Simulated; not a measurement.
# Nd2P4Ni4, PBE: a self-consistent calculation at fixed positions

Program: an electronic-structure code (development build), plane waves with its own PAW datasets. The cell matches entry 1540175 of the Crystallography Open Database, at 1.000 times its volume per atom.

## Input

Lengths are in Å, energies in eV and positions fractional. Keys for the starting density, mixing and convergence are left out.

```yaml
crystal:
  lattice:
    - [-1.97094665, 1.97094665, 4.73037195]
    - [3.94189329, -3.94189329, 9.46074389]
    - [1.97094665, 1.97094665, -4.73037195]
  atoms:
    - { symbol: Nd, position: [0.0, 0.0, 0.0], spin: 3.0 }
    - { symbol: Nd, position: [0.0, 0.5, 0.0], spin: -3.0 }
    - { symbol: P, position: [0.375, 0.1875, 0.0], spin: 0.0 }
    - { symbol: P, position: [0.375, 0.6875, 0.0], spin: 0.0 }
    - { symbol: P, position: [0.625, 0.3125, 0.0], spin: 0.0 }
    - { symbol: P, position: [0.625, 0.8125, 0.0], spin: 0.0 }
    - { symbol: Ni, position: [0.75, 0.125, 0.5], spin: 2.0 }
    - { symbol: Ni, position: [0.75, 0.625, 0.5], spin: -2.0 }
    - { symbol: Ni, position: [0.25, 0.375, 0.5], spin: 2.0 }
    - { symbol: Ni, position: [0.25, 0.875, 0.5], spin: -2.0 }
kpoints:
  mp_grid: { grid: [5, 3, 6], shift: [0.5, 0.5, 0.5] }
magnetization:
  spin_polarized: true
scf:
  occupations: { method: fermi_dirac, width: 0.046 }
hamiltonian:
  pseudopotentials: { kind: paw }
  xc: pbe
basis:
  ecutwfc: 420
```

## Result

- Free energy: -41053.5630 eV per cell, -4105.3563 eV per atom (its zero depends on the PAW datasets)
- Energy extrapolated to zero smearing: -41053.5429 eV per cell
- Valence electrons: 120
- k-points at the start of the run: 45
- Spin: collinear
- Total spin moment of the cell: about 0.0 μB

Electrons near each atom are the smooth valence density's integral over a sphere (radii in Å: Nd 1.40, P 1.39, Ni 1.38). The spheres may overlap, only waves up to 11 Å⁻¹ are summed, and the values aren't ionic charges. The spin moments are the program's own, from other spheres that don't overlap.

| Atom | Electrons | Spin moment, μB |
|---|---|---|
| Nd 1 | 11.66 | 3.11 |
| Nd 2 | 11.66 | -3.11 |
| P 3 | 4.94 | 0.00 |
| P 4 | 4.94 | 0.00 |
| P 5 | 4.94 | 0.00 |
| P 6 | 4.94 | 0.00 |
| Ni 7 | 18.07 | 0.00 |
| Ni 8 | 18.07 | 0.00 |
| Ni 9 | 18.07 | 0.00 |
| Ni 10 | 18.07 | 0.00 |

Long-wave Fourier components of the smooth valence density, as its integral over the cell times exp(-iG·r), in electrons:

| h k l | d, Å | Re | Im |
|---|---|---|---|
| 1 2 -1 | 4.730 | -43.8 | 0.00 |
| 0 2 -1 | 3.639 | 9.25 | 0.00 |
| 1 0 0 | 3.639 | 9.25 | 0.00 |
| 1 0 -1 | 3.639 | 9.24 | 0.00 |
| 0 2 0 | 3.639 | 9.24 | 0.00 |
| 0 0 1 | 2.787 | -34.9 | 0.00 |
| 1 -2 0 | 2.787 | -34.9 | 0.00 |
| 2 2 -2 | 2.462 | 12.7 | 0.00 |
| 1 4 -2 | 2.462 | 12.7 | 0.00 |
| 2 2 -1 | 2.462 | 12.7 | 0.00 |
| 1 4 -1 | 2.462 | 12.7 | 0.00 |
| 1 2 -2 | 2.401 | 57.4 | 0.00 |
| 2 0 -1 | 2.401 | 57.4 | 0.00 |
| 0 4 -1 | 2.401 | 57.4 | 0.00 |

This state isn't known to be the ground state. An open f shell has many self-consistent states, and a run often ends in a higher one.
